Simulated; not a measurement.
# BrI2NLi6, PBE: a self-consistent calculation at fixed positions

Program: an electronic-structure code (development build), plane waves with its own PAW datasets. The cell is strained, with displaced atoms. It was generated, and needn't be a real material.

## Input

Lengths are in Å, energies in eV and positions fractional. Keys for the starting density, mixing and convergence are left out.

```yaml
crystal:
  lattice:
    - [0.000273, 4.48255, 4.481982]
    - [4.482826, -0.000185, 4.48244]
    - [4.483031, 4.483213, -0.00039]
  atoms:
    - { symbol: Br, position: [0.003954, 0.992973, 0.993393] }
    - { symbol: I, position: [0.761466, 0.758362, 0.730507] }
    - { symbol: I, position: [0.269708, 0.238664, 0.224661] }
    - { symbol: "N", position: [0.497651, 0.481974, 0.521549] }
    - { symbol: Li, position: [0.690355, 0.294082, 0.703004] }
    - { symbol: Li, position: [0.662231, 0.320501, 0.306762] }
    - { symbol: Li, position: [0.298453, 0.663451, 0.331682] }
    - { symbol: Li, position: [0.302537, 0.699256, 0.669096] }
    - { symbol: Li, position: [0.665929, 0.696239, 0.3342] }
    - { symbol: Li, position: [0.323499, 0.292189, 0.698436] }
kpoints:
  mp_grid: { grid: [4, 4, 4], shift: [0.0, 0.0, 0.0] }
magnetization:
  spin_polarized: false
scf:
  occupations: { method: gaussian, width: 0.1651 }
  lower_state_search: "off"
hamiltonian:
  pseudopotentials: { kind: paw }
  xc: pbe
basis:
  ecutwfc: 420
```

## Result

- Free energy: -19428.8366 eV per cell, -1942.8837 eV per atom (its zero depends on the PAW datasets)
- Energy extrapolated to zero smearing: -19428.8366 eV per cell
- Valence electrons: 64
- k-points at the start of the run: 36
- Spin: not polarised

Electrons near each atom are the smooth valence density's integral over a sphere (radii in Å: Br 1.40, I 1.40, N 1.02, Li 1.40). The spheres may overlap, only waves up to 11 Å⁻¹ are summed, and the values aren't ionic charges.

| Atom | Electrons |
|---|---|
| Br 1 | 6.14 |
| I 2 | 15.14 |
| I 3 | 15.14 |
| N 4 | 5.18 |
| Li 5 | 3.62 |
| Li 6 | 3.53 |
| Li 7 | 3.43 |
| Li 8 | 3.73 |
| Li 9 | 3.48 |
| Li 10 | 3.80 |

Long-wave Fourier components of the smooth valence density, as its integral over the cell times exp(-iG·r), in electrons:

| h k l | d, Å | Re | Im |
|---|---|---|---|
| 0 0 1 | 5.177 | -4.85 | 1.23 |
| 0 1 0 | 5.176 | -2.88 | -0.51 |
| 1 1 1 | 5.176 | -6.13 | 0.04 |
| 1 0 0 | 5.176 | -6.18 | -0.49 |
| 1 0 1 | 4.483 | -11.3 | -0.85 |
| 0 1 1 | 4.483 | -10.7 | -3.88 |
| 1 1 0 | 4.482 | -11.1 | 3.80 |
| 1 1 2 | 3.170 | 26.3 | 2.95 |
| 0 1 -1 | 3.170 | 26.6 | -3.34 |
| 1 -1 0 | 3.170 | 26.6 | -3.06 |
| 1 2 1 | 3.170 | 26.2 | 2.60 |
| 1 0 -1 | 3.170 | 26.8 | -4.49 |
| 2 1 1 | 3.169 | 26.7 | -0.22 |
| 1 0 2 | 2.704 | -0.63 | 0.20 |

This state isn't known to be the ground state.
